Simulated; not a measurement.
# Pt5IFe, r2SCAN: a self-consistent calculation at fixed positions

Program: an electronic-structure code (development build), plane waves with its own PAW datasets. The cell is a known structure type with other elements put in, then strained and with its atoms displaced. It was generated, and needn't be a real material.

## Input

Lengths are in Å, energies in eV and positions fractional. Keys for the starting density, mixing and convergence are left out.

```yaml
crystal:
  lattice:
    - [4.160635, -0.080175, 0.034302]
    - [-0.080175, 4.203259, -0.180417]
    - [0.061887, -0.325506, 7.363839]
  atoms:
    - { symbol: Pt, position: [0.078758, 0.52756, 0.305729] }
    - { symbol: Pt, position: [0.623659, 0.023559, 0.303094] }
    - { symbol: Pt, position: [0.968532, 0.408531, 0.723554] }
    - { symbol: Pt, position: [0.539117, 0.966697, 0.762206] }
    - { symbol: Pt, position: [0.942194, 0.983331, 0.009953] }
    - { symbol: I, position: [0.964276, 0.968029, 0.500133] }
    - { symbol: Fe, position: [0.563301, 0.532877, 0.050453] }
kpoints:
  mp_grid: { grid: [4, 4, 3], shift: [0.0, 0.0, 0.0] }
magnetization:
  spin_polarized: false
scf:
  occupations: { method: fermi_dirac }
  lower_state_search: "off"
hamiltonian:
  pseudopotentials: { kind: paw }
  xc: r2scan
basis:
  ecutwfc: 500
```

## Result

- Free energy: -74688.1230 eV per cell, -10669.7319 eV per atom (its zero depends on the PAW datasets)
- Energy extrapolated to zero smearing: -74687.9327 eV per cell
- Valence electrons: 123
- k-points at the start of the run: 26
- Spin: not polarised

Electrons near each atom are the smooth valence density's integral over a sphere (radii in Å: Pt 1.40, I 1.40, Fe 1.40). The spheres may overlap, only waves up to 11 Å⁻¹ are summed, and the values aren't ionic charges.

| Atom | Electrons |
|---|---|
| Pt 1 | 17.18 |
| Pt 2 | 17.59 |
| Pt 3 | 17.09 |
| Pt 4 | 17.04 |
| Pt 5 | 17.02 |
| I 6 | 16.19 |
| Fe 7 | 15.34 |

Long-wave Fourier components of the smooth valence density, as its integral over the cell times exp(-iG·r), in electrons:

| h k l | d, Å | Re | Im |
|---|---|---|---|
| 0 0 1 | 7.343 | 2.94 | -4.03 |
| 0 1 0 | 4.189 | 14.8 | 2.39 |
| 1 0 0 | 4.158 | 15.1 | 22.0 |
| 0 1 -1 | 3.782 | -13.1 | -2.17 |
| 0 0 2 | 3.671 | -9.96 | 4.84 |
| 1 0 1 | 3.640 | -15.2 | 6.40 |
| 1 0 -1 | 3.596 | -13.2 | 4.61 |
| 0 1 1 | 3.510 | -2.08 | 7.41 |
| 1 -1 0 | 3.008 | -7.30 | 19.6 |
| 1 1 0 | 2.897 | -5.19 | 10.4 |
| 0 1 -2 | 2.888 | 9.92 | -1.47 |
| 1 -1 1 | 2.857 | 17.7 | -8.64 |
| 1 0 2 | 2.772 | 11.4 | 4.09 |
| 1 1 -1 | 2.743 | -4.33 | -1.45 |

This state isn't known to be the ground state.
